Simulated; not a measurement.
# H2Sr, a composed functional: a self-consistent calculation at fixed positions

Program: an electronic-structure code (development build), plane waves with its own PAW datasets. The cell is a known structure type with other elements put in, at an estimated volume. It was generated, and needn't be a real material.

## Input

Lengths are in Å, energies in eV and positions fractional. Keys for the starting density, mixing and convergence are left out.

```yaml
crystal:
  lattice:
    - [0.0, 2.343157, 2.343157]
    - [2.343157, 0.0, 2.343157]
    - [2.343157, 2.343157, 0.0]
  atoms:
    - { symbol: H, position: [0.25, 0.25, 0.25] }
    - { symbol: H, position: [0.75, 0.75, 0.75] }
    - { symbol: Sr, position: [0.0, 0.0, 0.0] }
kpoints:
  mp_grid: { grid: [7, 7, 7], shift: [0.0, 0.0, 0.0] }
magnetization:
  spin_polarized: false
scf:
  occupations: { method: fermi_dirac, width: 0.0155 }
  lower_state_search: "off"
hamiltonian:
  pseudopotentials: { kind: paw }
  xc: { exchange: r2scan, correlation: pbesol }
basis:
  ecutwfc: 500
```

## Result

- Free energy: -3592.4922 eV per cell, -1197.4974 eV per atom (its zero depends on the PAW datasets)
- Energy extrapolated to zero smearing: -3592.4922 eV per cell
- Valence electrons: 12
- k-points at the start of the run: 20
- Spin: not polarised

Electrons near each atom are the smooth valence density's integral over a sphere (radii in Å: H 0.66, Sr 1.40). The spheres may overlap, only waves up to 11 Å⁻¹ are summed, and the values aren't ionic charges.

| Atom | Electrons |
|---|---|
| H 1 | 0.86 |
| H 2 | 0.86 |
| Sr 3 | 8.68 |

Long-wave Fourier components of the smooth valence density, as the integral over the cell of the density times exp(-iG·r), in electrons:

| h k l | d, Å | Re | Im |
|---|---|---|---|
| 0 0 1 | 2.706 | 4.23 | 0.00 |
| 0 1 0 | 2.706 | 4.23 | 0.00 |
| 1 0 0 | 2.706 | 4.23 | 0.00 |
| 1 1 1 | 2.706 | 4.23 | 0.00 |
| 0 1 1 | 2.343 | 1.74 | 0.00 |
| 1 0 1 | 2.343 | 1.74 | 0.00 |
| 1 1 0 | 2.343 | 1.74 | 0.00 |
| 0 1 -1 | 1.657 | 2.14 | 0.00 |
| 1 0 -1 | 1.657 | 2.14 | 0.00 |
| 1 1 2 | 1.657 | 2.14 | 0.00 |
| 1 -1 0 | 1.657 | 2.14 | 0.00 |
| 1 2 1 | 1.657 | 2.14 | 0.00 |
| 2 1 1 | 1.657 | 2.14 | 0.00 |
| 0 1 2 | 1.413 | 0.49 | 0.00 |

This state isn't known to be the ground state.
